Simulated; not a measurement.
# LuGe2Ru2, PBE: a self-consistent calculation at fixed positions

Program: an electronic-structure code (development build), plane waves with its own PAW datasets. The cell is a known structure type with other elements put in, then strained and with its atoms displaced. It was generated, and needn't be a real material.

## Input

Lengths are in Å, energies in eV and positions fractional. Keys for the starting density, mixing and convergence are left out.

```yaml
crystal:
  lattice:
    - [-0.117345, 4.28386, 0.013841]
    - [4.080449, -0.117345, -0.112445]
    - [2.10957, 2.067499, -4.816067]
  atoms:
    - { symbol: Lu, position: [0.025249, 0.029739, 0.968275] }
    - { symbol: Ge, position: [0.360398, 0.441839, 0.271158] }
    - { symbol: Ge, position: [0.614735, 0.577616, 0.780778] }
    - { symbol: Ru, position: [0.738721, 0.281962, 0.484832] }
    - { symbol: Ru, position: [0.230643, 0.755617, 0.484879] }
kpoints:
  mp_grid: { grid: [5, 5, 4], shift: [0.0, 0.5, 0.5] }
magnetization:
  spin_polarized: false
scf:
  occupations: { method: fermi_dirac }
  lower_state_search: "off"
hamiltonian:
  pseudopotentials: { kind: paw }
  xc: pbe
basis:
  ecutwfc: 420
```

## Result

- Free energy: -35080.8136 eV per cell, -7016.1627 eV per atom (its zero depends on the PAW datasets)
- Energy extrapolated to zero smearing: -35080.7672 eV per cell
- Valence electrons: 85
- k-points at the start of the run: 50
- Spin: not polarised

Electrons near each atom are the smooth valence density's integral over a sphere (radii in Å: Lu 1.40, Ge 1.40, Ru 1.40). The spheres may overlap, only waves up to 11 Å⁻¹ are summed, and the values aren't ionic charges.

| Atom | Electrons |
|---|---|
| Lu 1 | 22.84 |
| Ge 2 | 14.16 |
| Ge 3 | 13.46 |
| Ru 4 | 15.45 |
| Ru 5 | 15.65 |

Long-wave Fourier components of the smooth valence density, as its integral over the cell times exp(-iG·r), in electrons:

| h k l | d, Å | Re | Im |
|---|---|---|---|
| 0 0 1 | 4.761 | -4.63 | 1.56 |
| 1 0 0 | 3.909 | 4.58 | -4.26 |
| 1 0 1 | 3.897 | 2.76 | 2.05 |
| 0 1 1 | 3.819 | 12.0 | 2.32 |
| 0 1 0 | 3.672 | -2.71 | -2.11 |
| 1 -1 0 | 3.035 | 16.1 | -1.17 |
| 1 1 1 | 2.870 | 15.8 | -6.47 |
| 1 -1 -1 | 2.611 | 26.4 | -2.46 |
| 0 1 2 | 2.572 | 28.2 | -2.70 |
| 1 0 -1 | 2.554 | 25.9 | -2.50 |
| 1 0 2 | 2.544 | 26.4 | 0.97 |
| 1 -1 1 | 2.511 | 36.9 | 8.13 |
| 1 1 2 | 2.498 | 26.1 | 4.96 |
| 0 1 -1 | 2.440 | 21.6 | -5.25 |

This state isn't known to be the ground state.
